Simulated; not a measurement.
# Ga4Ge, r2SCAN: a self-consistent calculation at fixed positions

Program: an electronic-structure code (development build), plane waves with its own PAW datasets. The cell is a known structure type with other elements put in, at an estimated volume. It was generated, and needn't be a real material.

## Input

Lengths are in Å, energies in eV and positions fractional. Keys for the starting density, mixing and convergence are left out.

```yaml
crystal:
  lattice:
    - [-3.101881, 3.101881, 3.101881]
    - [3.101881, -3.101881, 3.101881]
    - [3.101881, 3.101881, -3.101881]
  atoms:
    - { symbol: Ga, position: [0.3496, 0.3496, 0.3496] }
    - { symbol: Ga, position: [0.6504, 0.0, 0.0] }
    - { symbol: Ga, position: [0.0, 0.0, 0.6504] }
    - { symbol: Ga, position: [0.0, 0.6504, 0.0] }
    - { symbol: Ge, position: [0.0, 0.0, 0.0] }
kpoints:
  mp_grid: { grid: [4, 4, 4], shift: [0.5, 0.5, 0.5] }
magnetization:
  spin_polarized: false
scf:
  occupations: { method: fermi_dirac }
  lower_state_search: "off"
hamiltonian:
  pseudopotentials: { kind: paw }
  xc: r2scan
basis:
  ecutwfc: 500
```

## Result

- Free energy: -19449.5313 eV per cell, -3889.9063 eV per atom (its zero depends on the PAW datasets)
- Energy extrapolated to zero smearing: -19449.4493 eV per cell
- Valence electrons: 66
- k-points at the start of the run: 6
- Spin: not polarised

Electrons near each atom are the smooth valence density's integral over a sphere (radii in Å: Ga 1.40, Ge 1.40). The spheres may overlap, only waves up to 11 Å⁻¹ are summed, and the values aren't ionic charges.

| Atom | Electrons |
|---|---|
| Ga 1 | 12.38 |
| Ga 2 | 12.38 |
| Ga 3 | 12.38 |
| Ga 4 | 12.38 |
| Ge 5 | 15.57 |

Long-wave Fourier components of the smooth valence density, as its integral over the cell times exp(-iG·r), in electrons:

| h k l | d, Å | Re | Im |
|---|---|---|---|
| 0 0 1 | 4.387 | 20.4 | 0.00 |
| 0 1 0 | 4.387 | 20.4 | 0.00 |
| 0 1 -1 | 4.387 | 20.4 | 0.00 |
| 1 0 0 | 4.387 | 20.4 | 0.00 |
| 1 0 -1 | 4.387 | 20.4 | 0.00 |
| 1 -1 0 | 4.387 | 20.4 | 0.00 |
| 1 1 -1 | 3.102 | -11.5 | 0.00 |
| 1 -1 1 | 3.102 | -11.5 | 0.00 |
| 1 -1 -1 | 3.102 | -11.5 | 0.00 |
| 0 1 1 | 2.533 | 4.91 | 21.0 |
| 0 1 -2 | 2.533 | 4.91 | 21.0 |
| 0 2 -1 | 2.533 | 4.91 | -21.0 |
| 1 0 1 | 2.533 | 4.91 | 21.0 |
| 1 0 -2 | 2.533 | 4.91 | 21.0 |

This state isn't known to be the ground state.
